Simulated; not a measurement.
# Sb2Ho6Fe, PBE: a self-consistent calculation at fixed positions

Program: an electronic-structure code (development build), plane waves with its own PAW datasets. The cell is strained, with displaced atoms. It was generated, and needn't be a real material.

## Input

Lengths are in Å, energies in eV and positions fractional. Keys for the starting density, mixing and convergence are left out.

```yaml
crystal:
  lattice:
    - [7.980097, 0.227683, -0.104602]
    - [-3.792869, 6.586112, 0.048054]
    - [-0.053562, -0.002511, 3.948073]
  atoms:
    - { symbol: Sb, position: [0.330372, 0.700856, 0.035307] }
    - { symbol: Sb, position: [0.654163, 0.375169, 0.937488] }
    - { symbol: Ho, position: [0.60539, 0.987344, 0.524613] }
    - { symbol: Ho, position: [0.445253, 0.455256, 0.494111] }
    - { symbol: Ho, position: [0.955613, 0.548757, 0.448694] }
    - { symbol: Fe, position: [0.040333, 0.011251, 0.524292] }
    - { symbol: Ho, position: [0.246575, 0.015847, 0.033131] }
    - { symbol: Ho, position: [0.756516, 0.775205, 0.006471] }
    - { symbol: Ho, position: [0.004999, 0.271296, 0.95599] }
kpoints:
  mp_grid: { grid: [3, 3, 5], shift: [0.5, 0.5, 0.0] }
magnetization:
  spin_polarized: false
scf:
  occupations: { method: fermi_dirac }
  lower_state_search: "off"
hamiltonian:
  pseudopotentials: { kind: paw }
  xc: pbe
basis:
  ecutwfc: 420
```

## Result

- Free energy: -85353.3342 eV per cell, -9483.7038 eV per atom (its zero depends on the PAW datasets)
- Energy extrapolated to zero smearing: -85351.5229 eV per cell
- Valence electrons: 172
- k-points at the start of the run: 23
- Spin: not polarised

Electrons near each atom are the smooth valence density's integral over a sphere (radii in Å: Sb 1.40, Ho 1.40, Fe 1.40). The spheres may overlap, only waves up to 11 Å⁻¹ are summed, and the values aren't ionic charges.

| Atom | Electrons |
|---|---|
| Sb 1 | 13.43 |
| Sb 2 | 13.55 |
| Ho 3 | 19.08 |
| Ho 4 | 19.17 |
| Ho 5 | 19.13 |
| Fe 6 | 15.70 |
| Ho 7 | 19.23 |
| Ho 8 | 19.22 |
| Ho 9 | 19.13 |

Long-wave Fourier components of the smooth valence density, as its integral over the cell times exp(-iG·r), in electrons:

| h k l | d, Å | Re | Im |
|---|---|---|---|
| 1 0 0 | 7.027 | 6.03 | 5.48 |
| 0 1 0 | 6.692 | 3.35 | 2.27 |
| 1 -1 0 | 6.678 | 11.5 | -0.39 |
| 1 1 0 | 3.992 | -1.92 | -18.4 |
| 2 -1 0 | 3.984 | -8.08 | -2.98 |
| 0 0 1 | 3.947 | 7.68 | 1.03 |
| 1 -2 0 | 3.800 | 7.55 | 2.29 |
| 2 0 0 | 3.514 | 14.9 | -4.38 |
| 1 0 -1 | 3.477 | 12.7 | -4.78 |
| 1 -1 -1 | 3.432 | 7.66 | -4.31 |
| 1 0 1 | 3.407 | -1.81 | -6.99 |
| 0 1 -1 | 3.400 | -4.02 | -2.06 |
| 0 1 1 | 3.400 | 16.4 | 4.84 |
| 1 -1 1 | 3.365 | -3.02 | 1.69 |

This state isn't known to be the ground state.
